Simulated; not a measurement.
# Si4Zn4Ba2, PBEsol: a self-consistent calculation at fixed positions

Program: an electronic-structure code (development build), plane waves with its own PAW datasets. The cell is a known structure type with other elements put in, at an estimated volume. It was generated, and needn't be a real material.

## Input

Lengths are in Å, energies in eV and positions fractional. Keys for the starting density, mixing and convergence are left out.

```yaml
crystal:
  lattice:
    - [4.342356, 0.0, 0.0]
    - [0.0, 4.342356, 0.0]
    - [0.0, 0.0, 10.490169]
  atoms:
    - { symbol: Si, position: [0.0, 0.5, 0.866] }
    - { symbol: Si, position: [0.5, 0.0, 0.134] }
    - { symbol: Zn, position: [0.0, 0.5, 0.614] }
    - { symbol: Zn, position: [0.5, 0.0, 0.386] }
    - { symbol: Ba, position: [0.0, 0.5, 0.248] }
    - { symbol: Ba, position: [0.5, 0.0, 0.752] }
    - { symbol: Si, position: [0.0, 0.0, 0.5] }
    - { symbol: Si, position: [0.5, 0.5, 0.5] }
    - { symbol: Zn, position: [0.0, 0.0, 0.0] }
    - { symbol: Zn, position: [0.5, 0.5, 0.0] }
kpoints:
  mp_grid: { grid: [4, 4, 2], shift: [0.0, 0.0, 0.0] }
magnetization:
  spin_polarized: false
scf:
  occupations: { method: cold, width: 0.0974 }
  lower_state_search: "off"
hamiltonian:
  pseudopotentials: { kind: paw }
  xc: pbesol
basis:
  ecutwfc: 420
```

## Result

- Free energy: -27337.9773 eV per cell, -2733.7977 eV per atom (its zero depends on the PAW datasets)
- Energy extrapolated to zero smearing: -27337.9775 eV per cell
- Valence electrons: 84
- k-points at the start of the run: 12
- Spin: not polarised

Electrons near each atom are the smooth valence density's integral over a sphere (radii in Å: Si 1.40, Zn 1.40, Ba 1.40). The spheres may overlap, only waves up to 11 Å⁻¹ are summed, and the values aren't ionic charges.

| Atom | Electrons |
|---|---|
| Si 1 | 3.30 |
| Si 2 | 3.30 |
| Zn 3 | 11.54 |
| Zn 4 | 11.54 |
| Ba 5 | 7.45 |
| Ba 6 | 7.45 |
| Si 7 | 3.32 |
| Si 8 | 3.32 |
| Zn 9 | 11.32 |
| Zn 10 | 11.32 |

Long-wave Fourier components of the smooth valence density, as the integral over the cell of the density times exp(-iG·r), in electrons:

| h k l | d, Å | Re | Im |
|---|---|---|---|
| 0 0 1 | 10.490 | 3.52 | 0.00 |
| 0 0 2 | 5.245 | 15.0 | 0.00 |
| 0 1 1 | 4.012 | 0.00 | -5.17 |
| 0 1 -1 | 4.012 | 0.00 | 5.17 |
| 1 0 1 | 4.012 | 0.00 | 5.17 |
| 1 0 -1 | 4.012 | 0.00 | -5.17 |
| 0 0 3 | 3.497 | 22.2 | 0.00 |
| 0 1 2 | 3.345 | 0.00 | 15.0 |
| 0 1 -2 | 3.345 | 0.00 | -15.0 |
| 1 0 2 | 3.345 | 0.00 | -15.0 |
| 1 0 -2 | 3.345 | 0.00 | 15.0 |
| 1 1 0 | 3.071 | -6.97 | 0.00 |
| 1 -1 0 | 3.071 | -6.97 | 0.00 |
| 1 1 1 | 2.947 | 25.8 | 0.00 |

This state isn't known to be the ground state.
